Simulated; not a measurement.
# Rh3Hf, PBE: a self-consistent calculation at fixed positions

Program: an electronic-structure code (development build), plane waves with its own PAW datasets. The cell is strained, with displaced atoms. It was generated, and needn't be a real material.

## Input

Lengths are in Å, energies in eV and positions fractional. Keys for the starting density, mixing and convergence are left out.

```yaml
crystal:
  lattice:
    - [3.925008, 0.037647, -0.112667]
    - [0.037647, 3.930595, 0.010856]
    - [-0.112667, 0.010856, 3.975062]
  atoms:
    - { symbol: Rh, position: [0.911255, 0.433939, 0.448899] }
    - { symbol: Rh, position: [0.478937, 0.047906, 0.479883] }
    - { symbol: Rh, position: [0.493823, 0.525435, 0.034897] }
    - { symbol: Hf, position: [0.979273, 0.029347, 0.961359] }
kpoints:
  mp_grid: { grid: [5, 5, 5], shift: [0.0, 0.5, 0.0] }
magnetization:
  spin_polarized: false
scf:
  occupations: { method: gaussian, width: 0.0163 }
  lower_state_search: "off"
hamiltonian:
  pseudopotentials: { kind: paw }
  xc: pbe
basis:
  ecutwfc: 420
```

## Result

- Free energy: -34930.6472 eV per cell, -8732.6618 eV per atom (its zero depends on the PAW datasets)
- Energy extrapolated to zero smearing: -34930.6469 eV per cell
- Valence electrons: 77
- k-points at the start of the run: 63
- Spin: not polarised

Electrons near each atom are the smooth valence density's integral over a sphere (radii in Å: Rh 1.40, Hf 1.40). The spheres may overlap, only waves up to 11 Å⁻¹ are summed, and the values aren't ionic charges.

| Atom | Electrons |
|---|---|
| Rh 1 | 16.80 |
| Rh 2 | 16.61 |
| Rh 3 | 16.60 |
| Hf 4 | 24.27 |

Long-wave Fourier components of the smooth valence density, as its integral over the cell times exp(-iG·r), in electrons:

| h k l | d, Å | Re | Im |
|---|---|---|---|
| 0 0 1 | 3.970 | 7.22 | -3.63 |
| 0 1 0 | 3.930 | 7.67 | -10.7 |
| 1 0 0 | 3.920 | 5.30 | 7.20 |
| 1 0 -1 | 2.873 | 7.10 | -6.86 |
| 1 1 0 | 2.803 | 11.0 | -8.80 |
| 0 1 1 | 2.802 | 4.72 | 13.2 |
| 0 1 -1 | 2.784 | 5.87 | -2.35 |
| 1 -1 0 | 2.749 | 6.46 | 1.51 |
| 1 0 1 | 2.713 | 8.63 | 2.62 |
| 1 1 -1 | 2.330 | 36.2 | -0.76 |
| 1 -1 -1 | 2.308 | 37.2 | 5.30 |
| 1 1 1 | 2.251 | 30.9 | 7.17 |
| 1 -1 1 | 2.214 | 32.6 | 14.5 |
| 0 0 2 | 1.985 | 28.1 | 8.32 |

This state isn't known to be the ground state.
